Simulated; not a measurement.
# Na2B2Pd, PBE with spin-orbit coupling: a self-consistent calculation at fixed positions

Program: an electronic-structure code (development build), plane waves with its own PAW datasets. The cell is a known structure type with other elements put in, at an estimated volume. It was generated, and needn't be a real material.

## Input

Lengths are in Å, energies in eV and positions fractional. Keys for the starting density, mixing and convergence are left out.

```yaml
crystal:
  lattice:
    - [0.0, 3.068533, 0.0]
    - [4.510812, 0.0, 0.0]
    - [2.255406, 1.534266, -4.71643]
  atoms:
    - { symbol: Na, position: [0.32, 0.32, 0.36] }
    - { symbol: Na, position: [0.68, 0.68, 0.64] }
    - { symbol: B, position: [0.36, 0.86, 0.28] }
    - { symbol: B, position: [0.64, 0.14, 0.72] }
    - { symbol: Pd, position: [0.0, 0.0, 0.0], spin: 1, spin_axis: [0.41395, 0.2816, -0.86565] }
kpoints:
  mp_grid: { grid: [6, 5, 4], shift: [0.0, 0.5, 0.5] }
magnetization:
  noncollinear: true
  spin_orbit: true
scf:
  occupations: { method: fermi_dirac }
hamiltonian:
  pseudopotentials: { kind: paw_fr }
  xc: pbe
basis:
  ecutwfc: 420
```

## Result

- Free energy: -10254.0008 eV per cell, -2050.8002 eV per atom (its zero depends on the PAW datasets)
- Energy extrapolated to zero smearing: -10253.9684 eV per cell
- Valence electrons: 42
- k-points at the start of the run: 60
- Spin: spinor wavefunctions, with every site's spin moment under 0.01 μB

Electrons near each atom are the smooth valence density's integral over a sphere (radii in Å: Na 1.40, B 1.15, Pd 1.40). The spheres may overlap, only waves up to 11 Å⁻¹ are summed, and the values aren't ionic charges.

| Atom | Electrons |
|---|---|
| Na 1 | 8.77 |
| Na 2 | 8.77 |
| B 3 | 2.85 |
| B 4 | 2.85 |
| Pd 5 | 17.91 |

Long-wave Fourier components of the smooth valence density, as its integral over the cell times exp(-iG·r), in electrons:

| h k l | d, Å | Re | Im |
|---|---|---|---|
| 0 0 1 | 4.716 | 4.10 | 0.00 |
| 0 1 0 | 4.069 | 10.2 | 0.00 |
| 0 1 1 | 4.069 | 10.2 | 0.00 |
| 1 0 0 | 2.918 | 4.16 | 0.00 |
| 1 0 1 | 2.918 | 4.16 | 0.00 |
| 0 1 2 | 2.579 | 20.3 | 0.00 |
| 0 1 -1 | 2.579 | 20.3 | 0.00 |
| 1 1 1 | 2.537 | 20.3 | 0.00 |
| 1 -1 0 | 2.537 | 20.3 | 0.00 |
| 0 0 2 | 2.358 | 5.58 | 0.00 |
| 0 2 1 | 2.255 | 21.6 | 0.00 |
| 1 1 0 | 2.234 | 1.55 | 0.00 |
| 1 -1 -1 | 2.234 | 1.55 | 0.00 |
| 1 1 2 | 2.234 | 1.54 | 0.00 |

This state isn't known to be the ground state.
